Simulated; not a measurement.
# Ge6P4, r2SCAN: a self-consistent calculation at fixed positions

Program: an electronic-structure code (development build), plane waves with its own PAW datasets. The cell is a known structure type with other elements put in, at an estimated volume. It was generated, and needn't be a real material.

## Input

Lengths are in Å, energies in eV and positions fractional. Keys for the starting density, mixing and convergence are left out.

```yaml
crystal:
  lattice:
    - [6.035214, 0.0, 0.0]
    - [0.0, 6.035214, 0.0]
    - [0.0, 0.0, 6.035214]
  atoms:
    - { symbol: Ge, position: [0.0, 0.5, 0.5], spin: 0.1 }
    - { symbol: Ge, position: [0.0, 0.5, 0.0], spin: 0.1 }
    - { symbol: Ge, position: [0.5, 0.0, 0.5], spin: 0.1 }
    - { symbol: Ge, position: [0.0, 0.0, 0.5], spin: 0.1 }
    - { symbol: Ge, position: [0.5, 0.0, 0.0], spin: 0.1 }
    - { symbol: Ge, position: [0.5, 0.5, 0.0], spin: 0.1 }
    - { symbol: P, position: [0.25, 0.25, 0.25], spin: 0.1 }
    - { symbol: P, position: [0.25, 0.75, 0.75], spin: 0.1 }
    - { symbol: P, position: [0.75, 0.75, 0.25], spin: 0.1 }
    - { symbol: P, position: [0.75, 0.25, 0.75], spin: 0.1 }
kpoints:
  mp_grid: { grid: [3, 3, 3], shift: [0.0, 0.0, 0.0] }
magnetization:
  spin_polarized: true
scf:
  occupations: { method: fermi_dirac, width: 0.034 }
hamiltonian:
  pseudopotentials: { kind: paw }
  xc: r2scan
basis:
  ecutwfc: 500
total_charge: -1.0
```

## Result

- Free energy: -28840.7888 eV per cell, -2884.0789 eV per atom (its zero depends on the PAW datasets)
- Energy extrapolated to zero smearing: -28840.7673 eV per cell
- Valence electrons: 105
- k-points at the start of the run: 4
- Spin: collinear
- Total spin moment of the cell: about 0.3 μB

Electrons near each atom are the smooth valence density's integral over a sphere (radii in Å: Ge 1.40, P 1.39). The spheres may overlap, only waves up to 11 Å⁻¹ are summed, and the values aren't ionic charges. The spin moments are the program's own, from other spheres that don't overlap.

| Atom | Electrons | Spin moment, μB |
|---|---|---|
| Ge 1 | 12.85 | 0.02 |
| Ge 2 | 12.85 | 0.02 |
| Ge 3 | 12.85 | 0.02 |
| Ge 4 | 12.85 | 0.02 |
| Ge 5 | 12.85 | 0.02 |
| Ge 6 | 12.85 | 0.02 |
| P 7 | 4.57 | 0.01 |
| P 8 | 4.57 | 0.01 |
| P 9 | 4.57 | 0.01 |
| P 10 | 4.57 | 0.01 |

Long-wave Fourier components of the smooth valence density, as its integral over the cell times exp(-iG·r), in electrons:

| h k l | d, Å | Re | Im |
|---|---|---|---|
| 0 1 1 | 4.268 | -22.6 | 0.00 |
| 0 1 -1 | 4.268 | -22.6 | 0.00 |
| 1 0 1 | 4.268 | -22.6 | 0.00 |
| 1 0 -1 | 4.268 | -22.6 | 0.00 |
| 1 1 0 | 4.268 | -22.6 | 0.00 |
| 1 -1 0 | 4.268 | -22.6 | 0.00 |
| 1 1 1 | 3.484 | 0.00 | 9.42 |
| 1 1 -1 | 3.484 | 0.00 | -9.42 |
| 1 -1 1 | 3.484 | 0.00 | -9.42 |
| 1 -1 -1 | 3.484 | 0.00 | 9.42 |
| 0 0 2 | 3.018 | 51.0 | 0.00 |
| 0 2 0 | 3.018 | 51.0 | 0.00 |
| 2 0 0 | 3.018 | 51.0 | 0.00 |
| 1 1 2 | 2.464 | -17.0 | 0.00 |

This state isn't known to be the ground state.
